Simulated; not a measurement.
# Pd2Si2Th, PBE: a self-consistent calculation at fixed positions

Program: an electronic-structure code (development build), plane waves with its own PAW datasets. The cell is strained, with displaced atoms. It was generated, and needn't be a real material.

## Input

Lengths are in Å, energies in eV and positions fractional. Keys for the starting density, mixing and convergence are left out.

```yaml
crystal:
  lattice:
    - [-0.006199, 4.202087, -0.033772]
    - [4.235388, -0.006199, -0.006866]
    - [2.122728, 2.13795, -5.025072]
  atoms:
    - { symbol: Pd, position: [0.73878, 0.20606, 0.518848] }
    - { symbol: Pd, position: [0.296746, 0.700691, 0.502296] }
    - { symbol: Si, position: [0.355319, 0.313449, 0.305503] }
    - { symbol: Si, position: [0.620268, 0.623987, 0.739628] }
    - { symbol: Th, position: [0.025709, 0.035826, 0.987506] }
kpoints:
  mp_grid: { grid: [5, 5, 4], shift: [0.0, 0.5, 0.0] }
magnetization:
  spin_polarized: false
scf:
  occupations: { method: fermi_dirac }
  lower_state_search: "off"
hamiltonian:
  pseudopotentials: { kind: paw }
  xc: pbe
basis:
  ecutwfc: 420
```

## Result

- Free energy: -28454.4743 eV per cell, -5690.8949 eV per atom (its zero depends on the PAW datasets)
- Energy extrapolated to zero smearing: -28454.4366 eV per cell
- Valence electrons: 56
- k-points at the start of the run: 51
- Spin: not polarised

Electrons near each atom are the smooth valence density's integral over a sphere (radii in Å: Pd 1.40, Si 1.40, Th 1.40). The spheres may overlap, only waves up to 11 Å⁻¹ are summed, and the values aren't ionic charges.

| Atom | Electrons |
|---|---|
| Pd 1 | 17.78 |
| Pd 2 | 17.80 |
| Si 3 | 3.85 |
| Si 4 | 3.85 |
| Th 5 | 8.50 |

Long-wave Fourier components of the smooth valence density, as its integral over the cell times exp(-iG·r), in electrons:

| h k l | d, Å | Re | Im |
|---|---|---|---|
| 0 0 1 | 5.004 | -23.7 | 2.79 |
| 0 1 1 | 3.905 | 5.00 | -0.61 |
| 1 0 1 | 3.897 | 7.13 | -0.99 |
| 0 1 0 | 3.896 | 3.16 | -1.92 |
| 1 0 0 | 3.852 | -1.79 | -0.58 |
| 1 -1 0 | 2.987 | -15.2 | 9.01 |
| 1 1 1 | 2.978 | -17.3 | -3.49 |
| 1 0 2 | 2.633 | 2.42 | 0.13 |
| 0 1 2 | 2.625 | 1.42 | -0.69 |
| 0 1 -1 | 2.617 | 3.07 | -0.67 |
| 1 0 -1 | 2.593 | 8.36 | -0.59 |
| 1 -1 1 | 2.575 | 20.0 | -8.67 |
| 1 1 2 | 2.575 | 22.5 | 0.42 |
| 1 -1 -1 | 2.555 | 20.8 | -6.56 |

This state isn't known to be the ground state.
